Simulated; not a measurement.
# Nb4Cr4N4, RPBE: a self-consistent calculation at fixed positions

Program: an electronic-structure code (development build), plane waves with its own PAW datasets. The cell is a slab in vacuum. It was generated, and needn't be a real material.

## Input

Lengths are in Å, energies in eV and positions fractional. Keys for the starting density, mixing and convergence are left out.

```yaml
crystal:
  lattice:
    - [4.266074, 0.0, 0.0]
    - [-0.206483, 7.377208, 0.0]
    - [0.0, 0.0, 19.60615461]
  atoms:
    - { symbol: Nb, position: [0.97766, 0.663741, 0.55095392], spin: 1.0 }
    - { symbol: Nb, position: [0.48802, 0.667266, 0.45786594], spin: 1.0 }
    - { symbol: Nb, position: [0.021995, 0.322299, 0.44590659], spin: 1.0 }
    - { symbol: Nb, position: [0.516596, 0.313614, 0.56446932], spin: 1.0 }
    - { symbol: Cr, position: [0.985547, 0.912515, 0.43353733], spin: 3.0 }
    - { symbol: Cr, position: [0.489185, 0.909805, 0.56646267], spin: 3.0 }
    - { symbol: Cr, position: [0.995702, 0.106619, 0.55796393], spin: 3.0 }
    - { symbol: Cr, position: [0.509715, 0.098136, 0.43943894], spin: 3.0 }
    - { symbol: "N", position: [0.011687, 0.632632, 0.45423663] }
    - { symbol: "N", position: [0.533601, 0.643461, 0.55968795] }
    - { symbol: "N", position: [0.005451, 0.370676, 0.56462618] }
    - { symbol: "N", position: [0.486143, 0.38176, 0.44950039] }
kpoints:
  mp_grid: { grid: [4, 3, 1], shift: [0.5, 0.5, 0.0] }
magnetization:
  spin_polarized: true
scf:
  occupations: { method: fermi_dirac, width: 0.113 }
hamiltonian:
  pseudopotentials: { kind: paw }
  xc: rpbe
efield:
  axis: 3
  dipole_correction: true
basis:
  ecutwfc: 420
```

## Result

- Free energy: -33306.7197 eV per cell, -2775.5600 eV per atom (its zero depends on the PAW datasets)
- Energy extrapolated to zero smearing: -33306.5145 eV per cell
- Valence electrons: 128
- k-points at the start of the run: 6
- Spin: collinear
- Total spin moment of the cell: about 1.7 μB

Electrons near each atom are the smooth valence density's integral over a sphere (radii in Å: Nb 1.40, Cr 1.40, N 1.02). The spheres may overlap, only waves up to 11 Å⁻¹ are summed, and the values aren't ionic charges. The spin moments are the program's own, from other spheres that don't overlap.

| Atom | Electrons | Spin moment, μB |
|---|---|---|
| Nb 1 | 12.02 | -0.02 |
| Nb 2 | 11.81 | -0.05 |
| Nb 3 | 11.49 | 0.21 |
| Nb 4 | 11.42 | 0.19 |
| Cr 5 | 13.31 | 2.42 |
| Cr 6 | 13.44 | 2.18 |
| Cr 7 | 13.64 | -1.66 |
| Cr 8 | 13.39 | -2.14 |
| N 9 | 5.12 | 0.00 |
| N 10 | 5.13 | 0.00 |
| N 11 | 4.97 | -0.01 |
| N 12 | 4.99 | -0.01 |

Long-wave Fourier components of the smooth valence density, as the integral over the cell of the density times exp(-iG·r), in electrons:

| h k l | d, Å | Re | Im |
|---|---|---|---|
| 0 0 1 | 19.606 | -118 | 2.06 |
| 0 0 2 | 9.803 | 90.4 | -3.27 |
| 0 1 0 | 7.377 | 9.22 | -2.35 |
| 0 1 1 | 6.905 | -7.52 | 0.65 |
| 0 1 -1 | 6.905 | -7.97 | 2.96 |
| 0 0 3 | 6.535 | -52.4 | 3.13 |
| 0 1 2 | 5.895 | 3.46 | 1.43 |
| 0 1 -2 | 5.895 | 4.11 | -2.18 |
| 0 0 4 | 4.902 | 12.4 | -1.61 |
| 0 1 3 | 4.892 | 1.71 | -3.13 |
| 0 1 -3 | 4.892 | 1.24 | 0.16 |
| 1 0 0 | 4.264 | 0.02 | 1.62 |
| 1 0 1 | 4.167 | -1.05 | -3.33 |
| 1 0 -1 | 4.167 | 0.79 | 0.44 |

This state isn't known to be the ground state.
